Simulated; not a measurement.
# B2Ag2Pr, r2SCAN: a self-consistent calculation at fixed positions

Program: an electronic-structure code (development build), plane waves with its own PAW datasets. The cell is a known structure type with other elements put in, at an estimated volume. It was generated, and needn't be a real material.

## Input

Lengths are in Å, energies in eV and positions fractional. Keys for the starting density, mixing and convergence are left out.

```yaml
crystal:
  lattice:
    - [0.0, 3.98141774, 0.0]
    - [3.98141774, 0.0, 0.0]
    - [1.99070937, 1.99070937, -5.05239344]
  atoms:
    - { symbol: B, position: [0.378, 0.378, 0.244] }
    - { symbol: B, position: [0.622, 0.622, 0.756] }
    - { symbol: Ag, position: [0.75, 0.25, 0.5] }
    - { symbol: Ag, position: [0.25, 0.75, 0.5] }
    - { symbol: Pr, position: [0.0, 0.0, 0.0] }
kpoints:
  mp_grid: { grid: [5, 5, 4], shift: [0.5, 0.5, 0.0] }
magnetization:
  spin_polarized: false
scf:
  occupations: { method: fermi_dirac, width: 0.0619 }
  lower_state_search: standard
hamiltonian:
  pseudopotentials: { kind: paw }
  xc: r2scan
basis:
  ecutwfc: 500
```

## Result

- Free energy: -22466.6534 eV per cell, -4493.3307 eV per atom (its zero depends on the PAW datasets)
- Energy extrapolated to zero smearing: -22466.5846 eV per cell
- Valence electrons: 57
- k-points at the start of the run: 33
- Spin: not polarised

Electrons near each atom are the smooth valence density's integral over a sphere (radii in Å: B 1.15, Ag 1.40, Pr 1.40). The spheres may overlap, only waves up to 11 Å⁻¹ are summed, and the values aren't ionic charges.

| Atom | Electrons |
|---|---|
| B 1 | 2.47 |
| B 2 | 2.47 |
| Ag 3 | 18.38 |
| Ag 4 | 18.38 |
| Pr 5 | 10.33 |

Long-wave Fourier components of the smooth valence density, as its integral over the cell times exp(-iG·r), in electrons:

| h k l | d, Å | Re | Im |
|---|---|---|---|
| 0 0 1 | 5.052 | -23.0 | 0.00 |
| 0 1 1 | 3.704 | 4.57 | 0.00 |
| 0 1 0 | 3.704 | 4.57 | 0.00 |
| 1 0 0 | 3.704 | 4.57 | 0.00 |
| 1 0 1 | 3.704 | 4.57 | 0.00 |
| 1 1 1 | 2.815 | -16.7 | 0.00 |
| 1 -1 0 | 2.815 | -16.7 | 0.00 |
| 0 1 2 | 2.571 | 5.59 | 0.00 |
| 0 1 -1 | 2.571 | 5.59 | 0.00 |
| 1 0 2 | 2.571 | 5.59 | 0.00 |
| 1 0 -1 | 2.571 | 5.59 | 0.00 |
| 0 0 2 | 2.526 | 24.0 | 0.00 |
| 1 1 2 | 2.459 | 25.3 | 0.00 |
| 1 1 0 | 2.459 | 25.3 | 0.00 |

This state isn't known to be the ground state.
